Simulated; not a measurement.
# YbH2K, a composed functional: a self-consistent calculation at fixed positions

Program: an electronic-structure code (development build), plane waves with its own PAW datasets. The cell is a known structure type with other elements put in, then strained and with its atoms displaced. It was generated, and needn't be a real material.

## Input

Lengths are in Å, energies in eV and positions fractional. Keys for the starting density, mixing and convergence are left out.

```yaml
crystal:
  lattice:
    - [3.782142, 0.001573, -0.003021]
    - [-1.889709, 3.27688, 0.00137]
    - [-1.895711, 1.091496, 6.378851]
  atoms:
    - { symbol: Yb, position: [0.013378, 0.039757, 0.994344] }
    - { symbol: H, position: [0.272643, 0.759023, 0.76468] }
    - { symbol: H, position: [0.750798, 0.241773, 0.215073] }
    - { symbol: K, position: [0.498176, 0.481874, 0.498959] }
kpoints:
  mp_grid: { grid: [3, 3, 2], shift: [0, 0, 0] }
magnetization:
  spin_polarized: false
scf:
  occupations: { method: fermi_dirac }
hamiltonian:
  pseudopotentials: { kind: paw }
  xc:
    exchange: hjs_pbesol
    correlation: pbesol
    exx: { coeff: 0.195, omega: 0.278 }
basis:
  ecutwfc: 420
```

## Result

The hybrid ran on the mesh above. Its free energy and density were then corrected to a 6×6×3 mesh, by adding the change that a PBEsol run showed between the two meshes.

- Free energy: -15253.1405 eV per cell, -3813.2851 eV per atom (its zero depends on the PAW datasets)
- Valence electrons: 35
- k-points at the start of the run: 10
- Spin: not polarised

Electrons near each atom are the smooth valence density's integral over a sphere (radii in Å: Yb 1.40, H 0.66, K 1.40). The spheres may overlap, only waves up to 11 Å⁻¹ are summed, and the values aren't ionic charges.

| Atom | Electrons |
|---|---|
| Yb 1 | 22.05 |
| H 2 | 0.59 |
| H 3 | 0.59 |
| K 4 | 7.88 |

Long-wave Fourier components of the smooth valence density, as its integral over the cell times exp(-iG·r), in electrons:

| h k l | d, Å | Re | Im |
|---|---|---|---|
| 0 0 1 | 6.377 | 14.4 | 0.74 |
| 0 1 0 | 3.231 | 11.4 | -4.85 |
| 1 0 0 | 3.229 | 11.6 | -1.49 |
| 1 -1 -1 | 3.229 | 11.4 | 2.84 |
| 0 0 2 | 3.189 | 20.9 | 1.09 |
| 1 0 -1 | 3.102 | 20.4 | -1.77 |
| 0 1 1 | 3.101 | 20.1 | -3.06 |
| 1 -1 0 | 3.097 | 20.2 | 2.36 |
| 0 1 -1 | 2.704 | 20.8 | -3.97 |
| 1 -1 -2 | 2.704 | 21.3 | 0.67 |
| 1 0 1 | 2.702 | 21.4 | -0.68 |
| 1 0 -2 | 2.491 | 10.1 | -2.21 |
| 0 1 2 | 2.489 | 9.93 | -3.21 |
| 1 -1 1 | 2.486 | 10.1 | 3.34 |

This state isn't known to be the ground state.
